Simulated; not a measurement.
# O2Ca2As6, BLYP: a self-consistent calculation at fixed positions

Program: an electronic-structure code (development build), plane waves with its own PAW datasets. The cell is a known structure type with other elements put in, at an estimated volume. It was generated, and needn't be a real material.

## Input

Lengths are in Å, energies in eV and positions fractional. Keys for the starting density, mixing and convergence are left out.

```yaml
crystal:
  lattice:
    - [0.0, 3.567532, 0.0]
    - [7.792629, -1.783766, 0.0]
    - [3.45353, 0.0, -7.878578]
  atoms:
    - { symbol: O, position: [0.731, 0.462, 0.579] }
    - { symbol: O, position: [0.269, 0.538, 0.421] }
    - { symbol: Ca, position: [0.196, 0.392, 0.6849] }
    - { symbol: Ca, position: [0.804, 0.608, 0.3151] }
    - { symbol: As, position: [0.33, 0.66, 0.7505] }
    - { symbol: As, position: [0.67, 0.34, 0.2495] }
    - { symbol: As, position: [0.6169, 0.2338, 0.9341] }
    - { symbol: As, position: [0.3831, 0.7662, 0.0659] }
    - { symbol: As, position: [0.0479, 0.0958, 0.6497] }
    - { symbol: As, position: [0.9521, 0.9042, 0.3503] }
kpoints:
  mp_grid: { grid: [5, 3, 3], shift: [0.5, 0.5, 0.0] }
magnetization:
  spin_polarized: false
scf:
  occupations: { method: fermi_dirac }
  lower_state_search: "off"
hamiltonian:
  pseudopotentials: { kind: paw }
  xc: blyp
basis:
  ecutwfc: 420
```

## Result

- Free energy: -33971.8857 eV per cell, -3397.1886 eV per atom (its zero depends on the PAW datasets)
- Energy extrapolated to zero smearing: -33971.7195 eV per cell
- Valence electrons: 122
- k-points at the start of the run: 23
- Spin: not polarised

Electrons near each atom are the smooth valence density's integral over a sphere (radii in Å: O 0.95, Ca 1.40, As 1.40). The spheres may overlap, only waves up to 11 Å⁻¹ are summed, and the values aren't ionic charges.

| Atom | Electrons |
|---|---|
| O 1 | 5.69 |
| O 2 | 5.69 |
| Ca 3 | 9.71 |
| Ca 4 | 9.71 |
| As 5 | 13.65 |
| As 6 | 13.65 |
| As 7 | 13.67 |
| As 8 | 13.67 |
| As 9 | 13.58 |
| As 10 | 13.58 |

Long-wave Fourier components of the smooth valence density, as its integral over the cell times exp(-iG·r), in electrons:

| h k l | d, Å | Re | Im |
|---|---|---|---|
| 0 0 1 | 7.879 | -8.17 | 0.00 |
| 0 1 0 | 7.137 | -14.2 | 0.00 |
| 0 1 1 | 6.826 | 16.1 | 0.00 |
| 0 1 -1 | 4.471 | -6.02 | 0.00 |
| 0 1 2 | 4.244 | 6.38 | 0.00 |
| 0 0 2 | 3.939 | -18.4 | 0.00 |
| 0 2 1 | 3.890 | -9.44 | 0.00 |
| 0 2 0 | 3.568 | -11.5 | 0.00 |
| 1 0 0 | 3.461 | -2.74 | 0.00 |
| 1 -1 0 | 3.461 | -2.74 | 0.00 |
| 0 2 2 | 3.413 | -7.55 | 0.00 |
| 1 0 1 | 3.289 | -2.77 | 0.00 |
| 1 -1 -1 | 3.289 | -2.78 | 0.00 |
| 1 0 -1 | 3.061 | -48.5 | 0.00 |

This state isn't known to be the ground state.
